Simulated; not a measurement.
# S8Cu4Cd2Ge2, PBE: a self-consistent calculation at fixed positions

Program: an electronic-structure code (development build), plane waves with its own PAW datasets. The cell matches entry 2107119 of the Crystallography Open Database, at 0.981 times its volume per atom.

## Input

Lengths are in Å, energies in eV and positions fractional. Keys for the starting density, mixing and convergence are left out.

```yaml
crystal:
  lattice:
    - [7.643243, 0.0, 0.0]
    - [0.0, 6.51345, 0.0]
    - [0.0, 0.0, 6.259073]
  atoms:
    - { symbol: S, position: [0.226, 0.344, 0.359] }
    - { symbol: S, position: [0.274, 0.656, 0.859] }
    - { symbol: S, position: [0.774, 0.344, 0.359] }
    - { symbol: S, position: [0.726, 0.656, 0.859] }
    - { symbol: S, position: [0.0, 0.199, 0.838] }
    - { symbol: S, position: [0.5, 0.801, 0.338] }
    - { symbol: Cu, position: [0.252, 0.324, 0.0] }
    - { symbol: Cu, position: [0.248, 0.676, 0.5] }
    - { symbol: Cu, position: [0.748, 0.324, 0.0] }
    - { symbol: Cu, position: [0.752, 0.676, 0.5] }
    - { symbol: S, position: [0.0, 0.851, 0.394] }
    - { symbol: S, position: [0.5, 0.149, 0.894] }
    - { symbol: Cd, position: [0.0, 0.848, 0.995] }
    - { symbol: Cd, position: [0.5, 0.152, 0.495] }
    - { symbol: Ge, position: [0.0, 0.179, 0.49] }
    - { symbol: Ge, position: [0.5, 0.821, 0.99] }
kpoints:
  mp_grid: { grid: [3, 3, 3], shift: [0.5, 0.5, 0.5] }
magnetization:
  spin_polarized: false
scf:
  occupations: { method: fermi_dirac }
  lower_state_search: "off"
hamiltonian:
  pseudopotentials: { kind: paw }
  xc: pbe
basis:
  ecutwfc: 420
```

## Result

- Free energy: -58822.3268 eV per cell, -3676.3954 eV per atom (its zero depends on the PAW datasets)
- Energy extrapolated to zero smearing: -58822.3266 eV per cell
- Valence electrons: 192
- k-points at the start of the run: 8
- Spin: not polarised

Electrons near each atom are the smooth valence density's integral over a sphere (radii in Å: S 1.32, Cu 1.40, Cd 1.40, Ge 1.40). The spheres may overlap, only waves up to 11 Å⁻¹ are summed, and the values aren't ionic charges.

| Atom | Electrons |
|---|---|
| S 1 | 5.50 |
| S 2 | 5.50 |
| S 3 | 5.50 |
| S 4 | 5.50 |
| S 5 | 5.52 |
| S 6 | 5.52 |
| Cu 7 | 18.77 |
| Cu 8 | 18.77 |
| Cu 9 | 18.77 |
| Cu 10 | 18.77 |
| S 11 | 5.50 |
| S 12 | 5.50 |
| Cd 13 | 18.79 |
| Cd 14 | 18.79 |
| Ge 15 | 13.53 |
| Ge 16 | 13.53 |

Long-wave Fourier components of the smooth valence density, as its integral over the cell times exp(-iG·r), in electrons:

| h k l | d, Å | Re | Im |
|---|---|---|---|
| 0 1 0 | 6.513 | -2.25 | 0.00 |
| 1 1 0 | 4.957 | 0.00 | 3.61 |
| 1 -1 0 | 4.957 | 0.00 | -3.61 |
| 1 0 1 | 4.843 | 5.39 | -0.42 |
| 1 0 -1 | 4.843 | 5.39 | 0.42 |
| 0 1 1 | 4.513 | -1.96 | -13.0 |
| 0 1 -1 | 4.513 | 1.96 | -13.0 |
| 1 1 1 | 3.886 | 7.46 | 0.25 |
| 1 1 -1 | 3.886 | 7.46 | -0.25 |
| 1 -1 1 | 3.886 | 7.46 | 0.25 |
| 1 -1 -1 | 3.886 | 7.46 | -0.25 |
| 2 0 0 | 3.822 | -11.1 | 0.00 |
| 2 1 0 | 3.296 | 64.3 | 0.00 |
| 2 -1 0 | 3.296 | 64.3 | 0.00 |

This state isn't known to be the ground state.
